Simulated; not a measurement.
# CB2TbNi2, LDA: a self-consistent calculation at fixed positions

Program: an electronic-structure code (development build), plane waves with its own PAW datasets. The cell is a slab in vacuum. It was generated, and needn't be a real material.

## Input

Lengths are in Å, energies in eV and positions fractional. Keys for the starting density, mixing and convergence are left out.

```yaml
crystal:
  lattice:
    - [3.635574, 0.0, 0.0]
    - [1.811938, 5.615782, 0.0]
    - [0.0, 0.0, 19.84760471]
  atoms:
    - { symbol: C, position: [0.929522, 0.190417, 0.57173674] }
    - { symbol: B, position: [0.141131, 0.733058, 0.42826327] }
    - { symbol: B, position: [0.834564, 0.41231, 0.55159865] }
    - { symbol: Tb, position: [0.446195, 0.084564, 0.48517625] }
    - { symbol: Ni, position: [0.210185, 0.633674, 0.53089123] }
    - { symbol: Ni, position: [0.719113, 0.544548, 0.43944254] }
kpoints:
  mp_grid: { grid: [5, 3, 1], shift: [0.0, 0.5, 0.0] }
magnetization:
  spin_polarized: false
scf:
  occupations: { method: fermi_dirac }
  lower_state_search: "off"
hamiltonian:
  pseudopotentials: { kind: paw }
  xc: lda
efield:
  axis: 3
  dipole_correction: true
basis:
  ecutwfc: 420
```

## Result

- Free energy: -21811.2628 eV per cell, -3635.2105 eV per atom (its zero depends on the PAW datasets)
- Energy extrapolated to zero smearing: -21810.8188 eV per cell
- Valence electrons: 65
- k-points at the start of the run: 8
- Spin: not polarised

Electrons near each atom are the smooth valence density's integral over a sphere (radii in Å: C 1.06, B 1.15, Tb 1.40, Ni 1.38). The spheres may overlap, only waves up to 11 Å⁻¹ are summed, and the values aren't ionic charges.

| Atom | Electrons |
|---|---|
| C 1 | 3.85 |
| B 2 | 2.46 |
| B 3 | 3.44 |
| Tb 4 | 16.82 |
| Ni 5 | 17.49 |
| Ni 6 | 17.56 |

Long-wave Fourier components of the smooth valence density, as its integral over the cell times exp(-iG·r), in electrons:

| h k l | d, Å | Re | Im |
|---|---|---|---|
| 0 0 1 | 19.848 | -61.7 | -3.50 |
| 0 0 2 | 9.924 | 52.6 | 6.19 |
| 0 0 3 | 6.616 | -39.9 | -7.47 |
| 0 1 0 | 5.616 | -14.0 | 6.59 |
| 0 1 1 | 5.404 | 14.2 | -3.68 |
| 0 1 -1 | 5.404 | 11.2 | -8.75 |
| 0 0 4 | 4.962 | 26.0 | 7.15 |
| 0 1 2 | 4.888 | -11.2 | 0.95 |
| 0 1 -2 | 4.888 | -6.89 | 9.36 |
| 0 1 3 | 4.281 | 5.12 | 0.82 |
| 0 1 -3 | 4.281 | 2.32 | -7.97 |
| 0 0 5 | 3.970 | -13.2 | -5.38 |
| 0 1 4 | 3.718 | 3.04 | -1.21 |
| 0 1 -4 | 3.718 | 1.56 | 4.54 |

This state isn't known to be the ground state.
